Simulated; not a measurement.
# ThAg2, a composed functional: a self-consistent calculation at fixed positions

Program: an electronic-structure code (development build), plane waves with its own PAW datasets. The cell is a known structure type with other elements put in, then strained and with its atoms displaced. It was generated, and needn't be a real material.

## Input

Lengths are in Å, energies in eV and positions fractional. Keys for the starting density, mixing and convergence are left out.

```yaml
crystal:
  lattice:
    - [4.291964, 0.076258, -0.09973]
    - [-2.079941, 3.909848, -0.025868]
    - [-0.099017, -0.086824, 4.645072]
  atoms:
    - { symbol: Th, position: [0.998074, 0.984111, 0.0126] }
    - { symbol: Ag, position: [0.35095, 0.689654, 0.502364] }
    - { symbol: Ag, position: [0.664485, 0.336282, 0.515628] }
kpoints:
  mp_grid: { grid: [3, 3, 3], shift: [0, 0, 0] }
magnetization:
  spin_polarized: false
scf:
  occupations: { method: fermi_dirac }
hamiltonian:
  pseudopotentials: { kind: paw }
  xc:
    exchange: pbe
    correlation: pbe
    exx: { coeff: 0.46, omega: 0.111 }
basis:
  ecutwfc: 420
```

## Result

The hybrid ran on the mesh above. Its free energy and density were then corrected to a 5×5×4 mesh, by adding the change that a PBE run showed between the two meshes.

- Free energy: -28430.5693 eV per cell, -9476.8564 eV per atom (its zero depends on the PAW datasets)
- Valence electrons: 50
- k-points at the start of the run: 14
- Spin: not polarised

Electrons near each atom are the smooth valence density's integral over a sphere (radii in Å: Th 1.40, Ag 1.40). The spheres may overlap, only waves up to 11 Å⁻¹ are summed, and the values aren't ionic charges.

| Atom | Electrons |
|---|---|
| Th 1 | 8.19 |
| Ag 2 | 18.31 |
| Ag 3 | 18.30 |

Long-wave Fourier components of the smooth valence density, as the integral over the cell of the density times exp(-iG·r), in electrons:

| h k l | d, Å | Re | Im |
|---|---|---|---|
| 0 0 1 | 4.639 | -24.7 | 1.24 |
| 0 1 0 | 3.944 | -7.54 | 1.66 |
| 1 0 0 | 3.821 | -10.7 | 0.86 |
| 1 -1 0 | 3.715 | -9.26 | -0.95 |
| 0 1 -1 | 3.061 | 14.1 | 0.38 |
| 1 0 -1 | 3.035 | 18.6 | 0.45 |
| 0 1 1 | 2.952 | 15.4 | -1.58 |
| 1 -1 -1 | 2.929 | 14.9 | 1.02 |
| 1 -1 1 | 2.871 | 16.4 | -0.85 |
| 1 0 1 | 2.870 | 15.9 | -1.56 |
| 0 0 2 | 2.320 | 21.8 | -2.57 |
| 1 1 0 | 2.275 | 21.2 | -2.32 |
| 1 -2 0 | 2.209 | 20.5 | 1.84 |
| 2 -1 0 | 2.144 | 19.7 | -0.39 |

This state isn't known to be the ground state.
